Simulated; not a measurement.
# FBSc3, PBE: a self-consistent calculation at fixed positions

Program: an electronic-structure code (development build), plane waves with its own PAW datasets. The cell is a known structure type with other elements put in, at an estimated volume. It was generated, and needn't be a real material.

## Input

Lengths are in Å, energies in eV and positions fractional. Keys for the starting density, mixing and convergence are left out.

```yaml
crystal:
  lattice:
    - [4.256591, 0.0, 0.0]
    - [0.0, 4.256591, 0.0]
    - [0.0, 0.0, 4.256591]
  atoms:
    - { symbol: F, position: [0.0, 0.0, 0.0] }
    - { symbol: B, position: [0.5, 0.5, 0.5] }
    - { symbol: Sc, position: [0.0, 0.5, 0.5] }
    - { symbol: Sc, position: [0.5, 0.0, 0.5] }
    - { symbol: Sc, position: [0.5, 0.5, 0.0] }
kpoints:
  mp_grid: { grid: [4, 4, 4], shift: [0.0, 0.0, 0.0] }
magnetization:
  spin_polarized: false
scf:
  occupations: { method: fermi_dirac }
  lower_state_search: "off"
hamiltonian:
  pseudopotentials: { kind: paw }
  xc: pbe
basis:
  ecutwfc: 420
```

## Result

- Free energy: -7369.3223 eV per cell, -1473.8645 eV per atom (its zero depends on the PAW datasets)
- Energy extrapolated to zero smearing: -7369.2401 eV per cell
- Valence electrons: 43
- k-points at the start of the run: 10
- Spin: not polarised

Electrons near each atom are the smooth valence density's integral over a sphere (radii in Å: F 0.96, B 1.15, Sc 1.40). The spheres may overlap, only waves up to 11 Å⁻¹ are summed, and the values aren't ionic charges.

| Atom | Electrons |
|---|---|
| F 1 | 6.56 |
| B 2 | 3.45 |
| Sc 3 | 9.98 |
| Sc 4 | 9.98 |
| Sc 5 | 9.98 |

Long-wave Fourier components of the smooth valence density, as its integral over the cell times exp(-iG·r), in electrons:

| h k l | d, Å | Re | Im |
|---|---|---|---|
| 0 0 1 | 4.257 | -4.27 | 0.00 |
| 0 1 0 | 4.257 | -4.27 | 0.00 |
| 1 0 0 | 4.257 | -4.27 | 0.00 |
| 0 1 1 | 3.010 | 0.83 | 0.00 |
| 0 1 -1 | 3.010 | 0.83 | 0.00 |
| 1 0 1 | 3.010 | 0.83 | 0.00 |
| 1 0 -1 | 3.010 | 0.83 | 0.00 |
| 1 1 0 | 3.010 | 0.83 | 0.00 |
| 1 -1 0 | 3.010 | 0.83 | 0.00 |
| 1 1 1 | 2.458 | 19.6 | 0.00 |
| 1 1 -1 | 2.458 | 19.6 | 0.00 |
| 1 -1 1 | 2.458 | 19.6 | 0.00 |
| 1 -1 -1 | 2.458 | 19.6 | 0.00 |
| 0 0 2 | 2.128 | 18.3 | 0.00 |

This state isn't known to be the ground state.
